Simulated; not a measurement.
# Al2F2Cl2, PBE: a self-consistent calculation at fixed positions

Program: an electronic-structure code (development build), plane waves with its own PAW datasets. The cell is a known structure type with other elements put in, at an estimated volume. It was generated, and needn't be a real material.

## Input

Lengths are in Å, energies in eV and positions fractional. Keys for the starting density, mixing and convergence are left out.

```yaml
crystal:
  lattice:
    - [3.921206, 0.0, 0.0]
    - [0.0, 3.921206, 0.0]
    - [0.0, 0.0, 6.447559]
  atoms:
    - { symbol: Al, position: [0.25, 0.25, 0.2049] }
    - { symbol: Al, position: [0.75, 0.75, 0.7951] }
    - { symbol: F, position: [0.75, 0.25, 0.0] }
    - { symbol: F, position: [0.25, 0.75, 0.0] }
    - { symbol: Cl, position: [0.25, 0.25, 0.6472] }
    - { symbol: Cl, position: [0.75, 0.75, 0.3528] }
kpoints:
  mp_grid: { grid: [5, 5, 3], shift: [0.0, 0.0, 0.5] }
magnetization:
  spin_polarized: false
scf:
  occupations: { method: fermi_dirac }
  lower_state_search: "off"
hamiltonian:
  pseudopotentials: { kind: paw }
  xc: pbe
basis:
  ecutwfc: 420
```

## Result

- Free energy: -4852.9005 eV per cell, -808.8168 eV per atom (its zero depends on the PAW datasets)
- Energy extrapolated to zero smearing: -4852.8406 eV per cell
- Valence electrons: 34
- k-points at the start of the run: 12
- Spin: not polarised

Electrons near each atom are the smooth valence density's integral over a sphere (radii in Å: Al 1.40, F 0.96, Cl 1.28). The spheres may overlap, only waves up to 11 Å⁻¹ are summed, and the values aren't ionic charges.

| Atom | Electrons |
|---|---|
| Al 1 | 1.50 |
| Al 2 | 1.50 |
| F 3 | 6.66 |
| F 4 | 6.66 |
| Cl 5 | 6.17 |
| Cl 6 | 6.17 |

Long-wave Fourier components of the smooth valence density, as its integral over the cell times exp(-iG·r), in electrons:

| h k l | d, Å | Re | Im |
|---|---|---|---|
| 0 0 1 | 6.448 | 7.04 | 0.00 |
| 0 1 1 | 3.350 | 5.31 | 0.00 |
| 0 1 -1 | 3.350 | -5.31 | 0.00 |
| 1 0 1 | 3.350 | 5.31 | 0.00 |
| 1 0 -1 | 3.350 | -5.31 | 0.00 |
| 0 0 2 | 3.224 | 8.23 | 0.00 |
| 1 1 0 | 2.773 | 3.77 | 0.00 |
| 1 -1 0 | 2.773 | -3.77 | 0.00 |
| 1 1 1 | 2.547 | 13.1 | 0.00 |
| 1 1 -1 | 2.547 | 13.1 | 0.00 |
| 1 -1 1 | 2.547 | -13.1 | 0.00 |
| 1 -1 -1 | 2.547 | -13.1 | 0.00 |
| 0 1 2 | 2.490 | -4.88 | 0.00 |
| 0 1 -2 | 2.490 | 4.88 | 0.00 |

This state isn't known to be the ground state.
